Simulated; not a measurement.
# Au5OK3S2, LDA: a self-consistent calculation at fixed positions

Program: an electronic-structure code (development build), plane waves with its own PAW datasets. The cell is a stack of two films. It was generated, and needn't be a real material.

## Input

Lengths are in Å, energies in eV and positions fractional. Keys for the starting density, mixing and convergence are left out.

```yaml
crystal:
  lattice:
    - [5.071664, 0.019393, 0.035883]
    - [0.027426, 7.092015, -0.052111]
    - [0.052611, -0.054026, 7.561596]
  atoms:
    - { symbol: Au, position: [0.912063, 0.250426, 0.12596] }
    - { symbol: O, position: [0.418788, 0.723441, 0.105007] }
    - { symbol: K, position: [0.450953, 0.983192, 0.394945] }
    - { symbol: K, position: [0.922641, 0.720447, 0.126277] }
    - { symbol: K, position: [0.39329, 0.456047, 0.379046] }
    - { symbol: S, position: [0.291161, 0.024607, 0.871539] }
    - { symbol: S, position: [0.779752, 0.559592, 0.858355] }
    - { symbol: Au, position: [0.55428, 0.274143, 0.829] }
    - { symbol: Au, position: [0.018404, 0.53537, 0.649718] }
    - { symbol: Au, position: [0.068565, 0.032345, 0.662736] }
    - { symbol: Au, position: [0.531651, 0.791315, 0.871136] }
kpoints:
  mp_grid: { grid: [4, 3, 3], shift: [0.0, 0.0, 0.5] }
magnetization:
  spin_polarized: false
scf:
  occupations: { method: fermi_dirac }
  lower_state_search: "off"
hamiltonian:
  pseudopotentials: { kind: paw }
  xc: lda
basis:
  ecutwfc: 420
```

## Result

- Free energy: -71100.7407 eV per cell, -6463.7037 eV per atom (its zero depends on the PAW datasets)
- Energy extrapolated to zero smearing: -71100.6743 eV per cell
- Valence electrons: 140
- k-points at the start of the run: 19
- Spin: not polarised

Electrons near each atom are the smooth valence density's integral over a sphere (radii in Å: Au 1.40, O 0.95, K 1.40, S 1.32). The spheres may overlap, only waves up to 11 Å⁻¹ are summed, and the values aren't ionic charges.

| Atom | Electrons |
|---|---|
| Au 1 | 17.70 |
| O 2 | 5.60 |
| K 3 | 7.87 |
| K 4 | 8.06 |
| K 5 | 7.86 |
| S 6 | 6.55 |
| S 7 | 6.47 |
| Au 8 | 17.95 |
| Au 9 | 18.14 |
| Au 10 | 18.18 |
| Au 11 | 18.70 |

Long-wave Fourier components of the smooth valence density, as its integral over the cell times exp(-iG·r), in electrons:

| h k l | d, Å | Re | Im |
|---|---|---|---|
| 0 0 1 | 7.560 | 18.5 | 32.8 |
| 0 1 0 | 7.091 | -0.07 | -4.29 |
| 0 1 -1 | 5.210 | 2.93 | -1.42 |
| 0 1 1 | 5.135 | -1.36 | 5.49 |
| 1 0 0 | 5.071 | 2.34 | 2.52 |
| 1 0 1 | 4.239 | -12.5 | 15.7 |
| 1 0 -1 | 4.184 | -16.7 | 20.7 |
| 1 1 0 | 4.140 | -0.21 | -19.8 |
| 1 -1 0 | 4.110 | -11.6 | 0.27 |
| 0 0 2 | 3.780 | -17.1 | -6.67 |
| 1 -1 1 | 3.641 | 13.7 | 10.8 |
| 1 1 1 | 3.636 | 5.62 | -20.1 |
| 1 1 -1 | 3.627 | 5.18 | -8.74 |
| 1 -1 -1 | 3.581 | -23.4 | 5.69 |

This state isn't known to be the ground state.
